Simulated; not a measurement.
# SnZr, a composed functional: a self-consistent calculation at fixed positions

Program: an electronic-structure code (development build), plane waves with its own PAW datasets. The cell is a known structure type with other elements put in, then strained and with its atoms displaced. It was generated, and needn't be a real material.

## Input

Lengths are in Å, energies in eV and positions fractional. Keys for the starting density, mixing and convergence are left out.

```yaml
crystal:
  lattice:
    - [3.545746, -0.079249, -0.009835]
    - [-0.079249, 3.570541, -0.014318]
    - [-0.009835, -0.014318, 3.536104]
  atoms:
    - { symbol: Sn, position: [0.473253, 0.482958, 0.492591] }
    - { symbol: Zr, position: [0.992503, 0.991894, 0.019179] }
kpoints:
  mp_grid: { grid: [5, 5, 5], shift: [0.5, 0.0, 0.5] }
magnetization:
  spin_polarized: false
scf:
  occupations: { method: cold, width: 0.0273 }
  lower_state_search: "off"
hamiltonian:
  pseudopotentials: { kind: paw }
  xc:
    exchange: { pbe: { weight: 1.0, kappa: 0.927, mu: 0.1277 } }
    correlation: pbesol
basis:
  ecutwfc: 420
```

## Result

- Free energy: -10087.2298 eV per cell, -5043.6149 eV per atom (its zero depends on the PAW datasets)
- Energy extrapolated to zero smearing: -10087.2297 eV per cell
- Valence electrons: 26
- k-points at the start of the run: 63
- Spin: not polarised

Electrons near each atom are the smooth valence density's integral over a sphere (radii in Å: Sn 1.40, Zr 1.40). The spheres may overlap, only waves up to 11 Å⁻¹ are summed, and the values aren't ionic charges.

| Atom | Electrons |
|---|---|
| Sn 1 | 12.42 |
| Zr 2 | 10.03 |

Long-wave Fourier components of the smooth valence density, as its integral over the cell times exp(-iG·r), in electrons:

| h k l | d, Å | Re | Im |
|---|---|---|---|
| 0 1 0 | 3.568 | -2.23 | -0.65 |
| 1 0 0 | 3.543 | -2.15 | -1.24 |
| 0 0 1 | 3.536 | -2.32 | -1.29 |
| 1 -1 0 | 2.572 | 11.9 | 0.41 |
| 0 1 -1 | 2.522 | 11.5 | 1.21 |
| 1 0 -1 | 2.510 | 11.4 | 1.60 |
| 0 1 1 | 2.501 | 11.3 | 0.72 |
| 1 0 1 | 2.496 | 11.2 | 1.11 |
| 1 1 0 | 2.460 | 10.9 | 2.25 |
| 1 -1 1 | 2.082 | -2.08 | -1.00 |
| 1 -1 -1 | 2.078 | -2.11 | 0.31 |
| 1 1 -1 | 2.029 | -1.96 | -0.49 |
| 1 1 1 | 2.010 | -1.71 | -1.69 |
| 0 2 0 | 1.784 | 6.82 | 1.19 |

This state isn't known to be the ground state.
